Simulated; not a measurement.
# Ag2S4Fe2Ni, r2SCAN with spin-orbit coupling: a self-consistent calculation at fixed positions

Program: an electronic-structure code (development build), plane waves with its own PAW datasets. The cell is a crystal's, with a point defect. It was generated, and needn't be a real material.

## Input

Lengths are in Å, energies in eV and positions fractional. Keys for the starting density, mixing and convergence are left out.

```yaml
crystal:
  lattice:
    - [-0.001881, 5.951748, 0.151498]
    - [5.960296, -0.001881, 0.019303]
    - [2.961644, 2.837087, -5.260746]
  atoms:
    - { symbol: Ag, position: [0.981151, 0.003082, 0.044598] }
    - { symbol: Ag, position: [0.775478, 0.228732, 0.516447] }
    - { symbol: S, position: [0.413863, 0.402375, 0.743435] }
    - { symbol: S, position: [0.578048, 0.1435, 0.244262] }
    - { symbol: S, position: [0.877376, 0.81948, 0.761798] }
    - { symbol: S, position: [0.174356, 0.600921, 0.262579] }
    - { symbol: Fe, position: [0.529874, 0.52063, 0.962845] }
    - { symbol: Fe, position: [0.224101, 0.750573, 0.508621] }
    - { symbol: Ni, position: [0.377813, 0.994192, 0.062488] }
kpoints:
  mp_grid: { grid: [4, 4, 4], shift: [0.0, 0.0, 0.0] }
magnetization:
  noncollinear: true
  spin_orbit: true
scf:
  occupations: { method: fermi_dirac }
hamiltonian:
  pseudopotentials: { kind: paw_fr }
  xc: r2scan
total_charge: -1
basis:
  ecutwfc: 500
```

## Result

- Free energy: -33618.0282 eV per cell, -3735.3365 eV per atom (its zero depends on the PAW datasets)
- Energy extrapolated to zero smearing: -33617.8712 eV per cell
- Valence electrons: 113
- k-points at the start of the run: 36
- Spin: spinor wavefunctions, with every site's spin moment under 0.01 μB

Electrons near each atom are the smooth valence density's integral over a sphere (radii in Å: Ag 1.40, S 1.32, Fe 1.40, Ni 1.38). The spheres may overlap, only waves up to 11 Å⁻¹ are summed, and the values aren't ionic charges.

| Atom | Electrons |
|---|---|
| Ag 1 | 18.05 |
| Ag 2 | 18.03 |
| S 3 | 5.44 |
| S 4 | 5.39 |
| S 5 | 5.47 |
| S 6 | 5.48 |
| Fe 7 | 15.81 |
| Fe 8 | 15.62 |
| Ni 9 | 17.89 |

Long-wave Fourier components of the smooth valence density, as its integral over the cell times exp(-iG·r), in electrons:

| h k l | d, Å | Re | Im |
|---|---|---|---|
| 0 0 1 | 5.341 | 14.1 | -5.07 |
| 1 0 0 | 5.312 | -6.94 | -5.57 |
| 0 1 0 | 5.219 | 18.2 | 0.62 |
| 0 1 1 | 5.190 | 13.8 | -10.6 |
| 1 0 1 | 5.086 | -21.3 | -8.91 |
| 1 -1 0 | 4.211 | -10.3 | -8.39 |
| 1 1 1 | 4.208 | -14.0 | -9.19 |
| 1 1 0 | 3.373 | 41.0 | 0.74 |
| 1 -1 -1 | 3.359 | 41.8 | -22.6 |
| 1 -1 1 | 3.257 | 37.4 | 2.57 |
| 1 1 2 | 3.241 | 33.8 | -18.2 |
| 1 0 -1 | 3.126 | -5.59 | -4.88 |
| 0 1 -1 | 3.066 | 13.5 | 14.8 |
| 0 1 2 | 3.048 | 10.8 | -22.0 |

This state isn't known to be the ground state.
